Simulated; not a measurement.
# N4Sr2Ru, PBE: a self-consistent calculation at fixed positions

Program: an electronic-structure code (development build), plane waves with its own PAW datasets. The cell is a known structure type with other elements put in, then strained and with its atoms displaced. It was generated, and needn't be a real material.

## Input

Lengths are in Å, energies in eV and positions fractional. Keys for the starting density, mixing and convergence are left out.

```yaml
crystal:
  lattice:
    - [0.036133, 3.711723, 0.014044]
    - [3.811585, 0.036133, 0.011804]
    - [1.904502, 1.850898, -6.276921]
  atoms:
    - { symbol: "N", position: [0.997111, 0.497937, 0.994941] }
    - { symbol: "N", position: [0.501893, 0.987944, 0.002806] }
    - { symbol: Sr, position: [0.355203, 0.346343, 0.29412] }
    - { symbol: Sr, position: [0.647331, 0.65616, 0.708509] }
    - { symbol: Ru, position: [0.996496, 0.013849, 0.996397] }
    - { symbol: "N", position: [0.164948, 0.163903, 0.671221] }
    - { symbol: "N", position: [0.842819, 0.837427, 0.318948] }
kpoints:
  mp_grid: { grid: [5, 5, 3], shift: [0.5, 0.5, 0.0] }
magnetization:
  spin_polarized: false
scf:
  occupations: { method: fermi_dirac, width: 0.072 }
  lower_state_search: "off"
hamiltonian:
  pseudopotentials: { kind: paw }
  xc: pbe
basis:
  ecutwfc: 420
```

## Result

- Free energy: -14502.0447 eV per cell, -2071.7207 eV per atom (its zero depends on the PAW datasets)
- Energy extrapolated to zero smearing: -14502.0125 eV per cell
- Valence electrons: 56
- k-points at the start of the run: 38
- Spin: not polarised

Electrons near each atom are the smooth valence density's integral over a sphere (radii in Å: N 1.02, Sr 1.40, Ru 1.40). The spheres may overlap, only waves up to 11 Å⁻¹ are summed, and the values aren't ionic charges.

| Atom | Electrons |
|---|---|
| N 1 | 5.02 |
| N 2 | 5.08 |
| Sr 3 | 8.27 |
| Sr 4 | 8.26 |
| Ru 5 | 16.52 |
| N 6 | 4.74 |
| N 7 | 4.73 |

Long-wave Fourier components of the smooth valence density, as its integral over the cell times exp(-iG·r), in electrons:

| h k l | d, Å | Re | Im |
|---|---|---|---|
| 0 0 1 | 6.290 | 14.6 | 0.29 |
| 0 1 0 | 3.653 | 8.50 | -0.69 |
| 0 1 1 | 3.641 | 7.65 | -0.44 |
| 1 0 0 | 3.567 | 8.06 | 0.30 |
| 1 0 1 | 3.552 | 7.99 | 0.94 |
| 0 0 2 | 3.145 | 4.09 | 0.42 |
| 0 1 -1 | 2.829 | 10.5 | -0.41 |
| 0 1 2 | 2.812 | 10.2 | -1.07 |
| 1 0 -1 | 2.789 | 10.3 | 0.30 |
| 1 0 2 | 2.769 | 10.1 | 0.58 |
| 1 1 1 | 2.685 | 16.6 | -0.88 |
| 1 -1 0 | 2.634 | 16.1 | 1.03 |
| 1 1 0 | 2.478 | -2.77 | -0.68 |
| 1 1 2 | 2.461 | -2.00 | -0.56 |

This state isn't known to be the ground state.
